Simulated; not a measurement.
# Sr2Cu6P5, PBE: a self-consistent calculation at fixed positions

Program: an electronic-structure code (development build), plane waves with its own PAW datasets. The cell is strained, with displaced atoms. It was generated, and needn't be a real material.

## Input

Lengths are in Å, energies in eV and positions fractional. Keys for the starting density, mixing and convergence are left out.

```yaml
crystal:
  lattice:
    - [-0.034166, 4.156147, -0.008872]
    - [4.150132, -0.034166, 0.023926]
    - [1.986342, 2.087556, -12.507295]
  atoms:
    - { symbol: Sr, position: [0.326159, 0.284122, 0.272969] }
    - { symbol: Sr, position: [0.640336, 0.610116, 0.665907] }
    - { symbol: Cu, position: [0.09261, 0.506714, 0.882926] }
    - { symbol: Cu, position: [0.574454, 0.982539, 0.906361] }
    - { symbol: Cu, position: [0.971141, 0.424578, 0.082635] }
    - { symbol: Cu, position: [0.455365, 0.955353, 0.094906] }
    - { symbol: Cu, position: [0.727651, 0.214787, 0.534263] }
    - { symbol: Cu, position: [0.246564, 0.812508, 0.507282] }
    - { symbol: P, position: [0.532974, 0.464215, 0.003615] }
    - { symbol: P, position: [0.076936, 0.041157, 0.78064] }
    - { symbol: P, position: [0.853391, 0.852177, 0.21281] }
    - { symbol: P, position: [0.24689, 0.170225, 0.609942] }
    - { symbol: P, position: [0.927888, 0.850611, 0.392163] }
kpoints:
  mp_grid: { grid: [5, 5, 2], shift: [0.0, 0.5, 0.0] }
magnetization:
  spin_polarized: false
scf:
  occupations: { method: fermi_dirac }
  lower_state_search: "off"
hamiltonian:
  pseudopotentials: { kind: paw }
  xc: pbe
basis:
  ecutwfc: 420
```

## Result

- Free energy: -50619.7478 eV per cell, -3893.8268 eV per atom (its zero depends on the PAW datasets)
- Energy extrapolated to zero smearing: -50619.6831 eV per cell
- Valence electrons: 159
- k-points at the start of the run: 26
- Spin: not polarised

Electrons near each atom are the smooth valence density's integral over a sphere (radii in Å: Sr 1.40, Cu 1.40, P 1.39). The spheres may overlap, only waves up to 11 Å⁻¹ are summed, and the values aren't ionic charges.

| Atom | Electrons |
|---|---|
| Sr 1 | 8.24 |
| Sr 2 | 8.31 |
| Cu 3 | 18.55 |
| Cu 4 | 18.61 |
| Cu 5 | 18.73 |
| Cu 6 | 18.76 |
| Cu 7 | 18.91 |
| Cu 8 | 18.97 |
| P 9 | 4.93 |
| P 10 | 4.73 |
| P 11 | 4.58 |
| P 12 | 5.30 |
| P 13 | 4.74 |

Long-wave Fourier components of the smooth valence density, as its integral over the cell times exp(-iG·r), in electrons:

| h k l | d, Å | Re | Im |
|---|---|---|---|
| 0 0 1 | 12.514 | 17.4 | 6.76 |
| 0 0 2 | 6.257 | 44.4 | -12.0 |
| 0 0 3 | 4.171 | -34.2 | 14.4 |
| 1 0 1 | 4.102 | -6.12 | -0.66 |
| 0 1 0 | 4.101 | 9.57 | -2.70 |
| 1 0 0 | 4.097 | -5.25 | -4.13 |
| 0 1 1 | 4.086 | -13.0 | -5.94 |
| 0 1 -1 | 3.732 | -5.83 | 2.84 |
| 1 0 2 | 3.726 | 4.05 | 9.29 |
| 1 0 -1 | 3.714 | 4.71 | -0.98 |
| 0 1 2 | 3.699 | 2.02 | 0.04 |
| 0 1 -2 | 3.213 | 17.3 | 2.35 |
| 1 0 3 | 3.204 | -10.9 | -0.38 |
| 1 0 -2 | 3.191 | -12.0 | -3.58 |

This state isn't known to be the ground state.
